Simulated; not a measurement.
# TaCuN2, a composed functional: a self-consistent calculation at fixed positions

Program: an electronic-structure code (development build), plane waves with its own PAW datasets. The cell is strained, with displaced atoms. It was generated, and needn't be a real material.

## Input

Lengths are in Å, energies in eV and positions fractional. Keys for the starting density, mixing and convergence are left out.

```yaml
crystal:
  lattice:
    - [3.180715, 0.005593, -0.093]
    - [-1.585513, 2.71312, 0.041035]
    - [-0.175607, -1.822303, 5.734825]
  atoms:
    - { symbol: Ta, position: [0.507313, 0.022383, 0.499281] }
    - { symbol: Cu, position: [0.040178, 0.990304, 0.003732] }
    - { symbol: "N", position: [0.075259, 0.193162, 0.345635] }
    - { symbol: "N", position: [0.896564, 0.777774, 0.639271] }
kpoints:
  mp_grid: { grid: [7, 7, 3], shift: [0.0, 0.0, 0.0] }
magnetization:
  spin_polarized: false
scf:
  occupations: { method: fermi_dirac }
  lower_state_search: "off"
hamiltonian:
  pseudopotentials: { kind: paw }
  xc: { exchange: { b88: 0.13, slater: 0.87 }, correlation: pbe }
basis:
  ecutwfc: 420
```

## Result

- Free energy: -16924.5831 eV per cell, -4231.1458 eV per atom (its zero depends on the PAW datasets)
- Energy extrapolated to zero smearing: -16924.5827 eV per cell
- Valence electrons: 42
- k-points at the start of the run: 74
- Spin: not polarised

Electrons near each atom are the smooth valence density's integral over a sphere (radii in Å: Ta 1.40, Cu 1.40, N 1.02). The spheres may overlap, only waves up to 11 Å⁻¹ are summed, and the values aren't ionic charges.

| Atom | Electrons |
|---|---|
| Ta 1 | 12.20 |
| Cu 2 | 18.47 |
| N 3 | 5.12 |
| N 4 | 5.15 |

Long-wave Fourier components of the smooth valence density, as its integral over the cell times exp(-iG·r), in electrons:

| h k l | d, Å | Re | Im |
|---|---|---|---|
| 0 0 1 | 5.724 | 1.57 | -0.73 |
| 0 0 2 | 2.862 | 18.6 | -0.79 |
| 1 -1 0 | 2.725 | 12.1 | -4.82 |
| 1 0 0 | 2.689 | 12.9 | -2.68 |
| 0 1 -1 | 2.684 | 11.9 | 2.17 |
| 1 0 -1 | 2.657 | 18.3 | -3.40 |
| 0 1 0 | 2.587 | 20.3 | 0.21 |
| 1 -1 1 | 2.572 | 18.5 | -3.86 |
| 1 -1 -1 | 2.362 | 11.6 | -2.96 |
| 0 1 -2 | 2.299 | 11.8 | 0.68 |
| 1 0 1 | 2.259 | 11.6 | -4.21 |
| 1 0 -2 | 2.203 | 4.17 | -2.23 |
| 0 1 1 | 2.126 | 3.75 | 0.37 |
| 1 -1 2 | 2.091 | 3.42 | -4.90 |

This state isn't known to be the ground state.
